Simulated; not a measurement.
# SmCl2, PBEsol: a self-consistent calculation at fixed positions

Program: an electronic-structure code (development build), plane waves with its own PAW datasets. The system is an isolated atom, molecule or cluster in a periodic box.

## Input

Lengths are in Å, energies in eV and positions fractional. Keys for the starting density, mixing and convergence are left out.

```yaml
crystal:
  lattice:
    - [12.216243, 0.0, 0.0]
    - [0.0, 13.346504, 0.0]
    - [0.0, 0.0, 15.124607]
  atoms:
    - { symbol: Sm, position: [0.552605846, 0.590493818, 0.470795174], spin: 5 }
    - { symbol: Cl, position: [0.447394154, 0.564478865, 0.638636836] }
    - { symbol: Cl, position: [0.531234011, 0.409506182, 0.361363164] }
kpoints:
  mp_grid: { grid: [1, 1, 1], shift: [0.0, 0.0, 0.0] }
magnetization:
  spin_polarized: true
scf:
  occupations: { method: fermi_dirac }
hamiltonian:
  pseudopotentials: { kind: paw }
  xc: pbesol
basis:
  ecutwfc: 420
```

## Result

- Free energy: -10269.4993 eV per cell, -3423.1664 eV per atom (its zero depends on the PAW datasets)
- Energy extrapolated to zero smearing: -10269.3563 eV per cell
- Valence electrons: 30
- k-points at the start of the run: 1
- Spin: collinear
- Total spin moment of the cell: about 6.0 μB

Electrons near each atom are the smooth valence density's integral over a sphere (radii in Å: Sm 1.40, Cl 1.28). The spheres may overlap, only waves up to 11 Å⁻¹ are summed, and the values aren't ionic charges. The spin moments are the program's own, from other spheres that don't overlap.

| Atom | Electrons | Spin moment, μB |
|---|---|---|
| Sm 1 | 13.70 | 5.87 |
| Cl 2 | 6.13 | -0.03 |
| Cl 3 | 6.12 | -0.03 |

Long-wave Fourier components of the smooth valence density, as its integral over the cell times exp(-iG·r), in electrons:

| h k l | d, Å | Re | Im |
|---|---|---|---|
| 0 0 1 | 15.125 | -23.7 | -2.65 |
| 0 1 0 | 13.347 | -25.0 | 6.70 |
| 1 0 0 | 12.216 | -27.5 | 3.73 |
| 0 1 1 | 10.007 | 16.1 | -4.96 |
| 0 1 -1 | 10.007 | 23.4 | -8.60 |
| 1 0 1 | 9.504 | 25.4 | -1.28 |
| 1 0 -1 | 9.504 | 18.2 | -6.45 |
| 1 1 0 | 9.011 | 22.1 | -8.96 |
| 1 -1 0 | 9.011 | 23.7 | 3.13 |
| 1 1 1 | 7.741 | -16.5 | 7.97 |
| 1 1 -1 | 7.741 | -17.1 | 10.5 |
| 1 -1 1 | 7.741 | -25.8 | -5.43 |
| 1 -1 -1 | 7.741 | -13.0 | -0.73 |
| 0 0 2 | 7.562 | 10.5 | 4.81 |

This state isn't known to be the ground state.
